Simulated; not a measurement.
# F6NaGeCl2, r2SCAN: a self-consistent calculation at fixed positions

Program: an electronic-structure code (development build), plane waves with its own PAW datasets. The cell is a known structure type with other elements put in, at an estimated volume. It was generated, and needn't be a real material.

## Input

Lengths are in Å, energies in eV and positions fractional. Keys for the starting density, mixing and convergence are left out.

```yaml
crystal:
  lattice:
    - [0.0, 4.203061, 4.203061]
    - [4.203061, 0.0, 4.203061]
    - [4.203061, 4.203061, 0.0]
  atoms:
    - { symbol: F, position: [0.76, 0.24, 0.24] }
    - { symbol: F, position: [0.24, 0.76, 0.24] }
    - { symbol: F, position: [0.24, 0.76, 0.76] }
    - { symbol: F, position: [0.76, 0.24, 0.76] }
    - { symbol: F, position: [0.24, 0.24, 0.76] }
    - { symbol: F, position: [0.76, 0.76, 0.24] }
    - { symbol: Na, position: [0.5, 0.5, 0.5] }
    - { symbol: Ge, position: [0.0, 0.0, 0.0] }
    - { symbol: Cl, position: [0.25, 0.25, 0.25] }
    - { symbol: Cl, position: [0.75, 0.75, 0.75] }
kpoints:
  mp_grid: { grid: [4, 4, 4], shift: [0.0, 0.0, 0.0] }
magnetization:
  spin_polarized: false
scf:
  occupations: { method: methfessel_paxton, width: 0.0282 }
  lower_state_search: "off"
hamiltonian:
  pseudopotentials: { kind: paw }
  xc: r2scan
basis:
  ecutwfc: 500
```

## Result

- Free energy: -12813.8925 eV per cell, -1281.3892 eV per atom (its zero depends on the PAW datasets)
- Energy extrapolated to zero smearing: -12813.8930 eV per cell
- Valence electrons: 79
- k-points at the start of the run: 8
- Spin: not polarised

Electrons near each atom are the smooth valence density's integral over a sphere (radii in Å: F 0.96, Na 1.40, Ge 1.40, Cl 1.28). The spheres may overlap, only waves up to 11 Å⁻¹ are summed, and the values aren't ionic charges.

| Atom | Electrons |
|---|---|
| F 1 | 6.63 |
| F 2 | 6.63 |
| F 3 | 6.63 |
| F 4 | 6.63 |
| F 5 | 6.63 |
| F 6 | 6.63 |
| Na 7 | 8.61 |
| Ge 8 | 12.91 |
| Cl 9 | 5.77 |
| Cl 10 | 5.77 |

Long-wave Fourier components of the smooth valence density, as its integral over the cell times exp(-iG·r), in electrons:

| h k l | d, Å | Re | Im |
|---|---|---|---|
| 0 0 1 | 4.853 | 6.07 | 0.00 |
| 0 1 0 | 4.853 | 6.07 | 0.00 |
| 1 0 0 | 4.853 | 6.07 | 0.00 |
| 1 1 1 | 4.853 | 6.07 | 0.00 |
| 0 1 1 | 4.203 | 21.2 | 0.00 |
| 1 0 1 | 4.203 | 21.2 | 0.00 |
| 1 1 0 | 4.203 | 21.2 | 0.00 |
| 0 1 -1 | 2.972 | 11.8 | 0.00 |
| 1 0 -1 | 2.972 | 11.8 | 0.00 |
| 1 1 2 | 2.972 | 11.8 | 0.00 |
| 1 2 1 | 2.972 | 11.8 | 0.00 |
| 1 -1 0 | 2.972 | 11.8 | 0.00 |
| 2 1 1 | 2.972 | 11.8 | 0.00 |
| 0 1 2 | 2.534 | 1.74 | 0.00 |

This state isn't known to be the ground state.
